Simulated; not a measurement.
# O6BeTbSr2, RPBE +U: a self-consistent calculation at fixed positions

Program: an electronic-structure code (development build), plane waves with its own PAW datasets. The cell is a known structure type with other elements put in, then strained and with its atoms displaced. It was generated, and needn't be a real material.

## Input

Lengths are in Å, energies in eV and positions fractional. Keys for the starting density, mixing and convergence are left out.

```yaml
crystal:
  lattice:
    - [-0.028321, 3.996808, 4.140429]
    - [4.036857, 0.060509, 4.051599]
    - [4.138451, 4.009571, -0.041085]
  atoms:
    - { symbol: O, position: [0.753538, 0.248584, 0.242582] }
    - { symbol: O, position: [0.252171, 0.757969, 0.246973] }
    - { symbol: O, position: [0.245789, 0.751578, 0.757997] }
    - { symbol: O, position: [0.750458, 0.252157, 0.750902] }
    - { symbol: O, position: [0.24821, 0.248533, 0.757571] }
    - { symbol: O, position: [0.748072, 0.753026, 0.24816] }
    - { symbol: Be, position: [0.006056, 0.002501, 0.996527] }
    - { symbol: Tb, position: [0.504943, 0.49618, 0.499792], spin: 6.0 }
    - { symbol: Sr, position: [0.259124, 0.246988, 0.243293] }
    - { symbol: Sr, position: [0.740989, 0.753187, 0.753005] }
kpoints:
  mp_grid: { grid: [4, 4, 4], shift: [0.5, 0.5, 0.5] }
magnetization:
  spin_polarized: true
scf:
  occupations: { method: gaussian, width: 0.141 }
hamiltonian:
  pseudopotentials: { kind: paw }
  xc: rpbe
  hubbard:
    projectors: all-electron-ortho-atomic
    sites: [{ species: Tb, l: f, u_eff: 7.3 }, { species: O, l: p, u_eff: 0.0 }]
    v: [{ species: [Tb, O], l: [f, p], v: 0.31, r_cut: 2.369 }]
basis:
  ecutwfc: 420
```

## Result

- Free energy: -20570.1256 eV per cell, -2057.0126 eV per atom (its zero depends on the PAW datasets)
- Energy extrapolated to zero smearing: -20570.0953 eV per cell
- Valence electrons: 77
- k-points at the start of the run: 32
- Spin: collinear
- Total spin moment of the cell: about 5.0 μB

Electrons near each atom are the smooth valence density's integral over a sphere (radii in Å: O 0.95, Be 1.31, Tb 1.40, Sr 1.40). The spheres may overlap, only waves up to 11 Å⁻¹ are summed, and the values aren't ionic charges. The spin moments are the program's own, from other spheres that don't overlap.

| Atom | Electrons | Spin moment, μB |
|---|---|---|
| O 1 | 5.62 | -0.26 |
| O 2 | 5.64 | -0.26 |
| O 3 | 5.61 | -0.29 |
| O 4 | 5.66 | -0.23 |
| O 5 | 5.62 | -0.26 |
| O 6 | 5.62 | -0.28 |
| Be 7 | 1.88 | 0.01 |
| Tb 8 | 17.65 | 6.41 |
| Sr 9 | 7.98 | 0.01 |
| Sr 10 | 7.98 | 0.01 |

Long-wave Fourier components of the smooth valence density, as its integral over the cell times exp(-iG·r), in electrons:

| h k l | d, Å | Re | Im |
|---|---|---|---|
| 0 0 1 | 4.748 | -12.4 | 0.00 |
| 1 0 0 | 4.728 | -14.4 | 0.42 |
| 1 1 1 | 4.689 | -13.6 | 0.06 |
| 0 1 0 | 4.595 | -13.0 | -0.38 |
| 1 1 0 | 4.115 | 12.7 | -0.61 |
| 0 1 1 | 4.100 | 12.8 | -0.26 |
| 1 0 1 | 3.972 | 12.7 | -0.61 |
| 1 0 -1 | 2.951 | 11.7 | -0.94 |
| 1 1 2 | 2.880 | 11.4 | 0.14 |
| 2 1 1 | 2.876 | 11.3 | 0.04 |
| 1 2 1 | 2.859 | 11.2 | -0.15 |
| 0 1 -1 | 2.841 | 11.2 | 0.36 |
| 1 -1 0 | 2.827 | 11.0 | -0.69 |
| 2 1 0 | 2.498 | -8.78 | 0.36 |

This state isn't known to be the ground state. An open f shell has many self-consistent states, and a run often ends in a higher one.
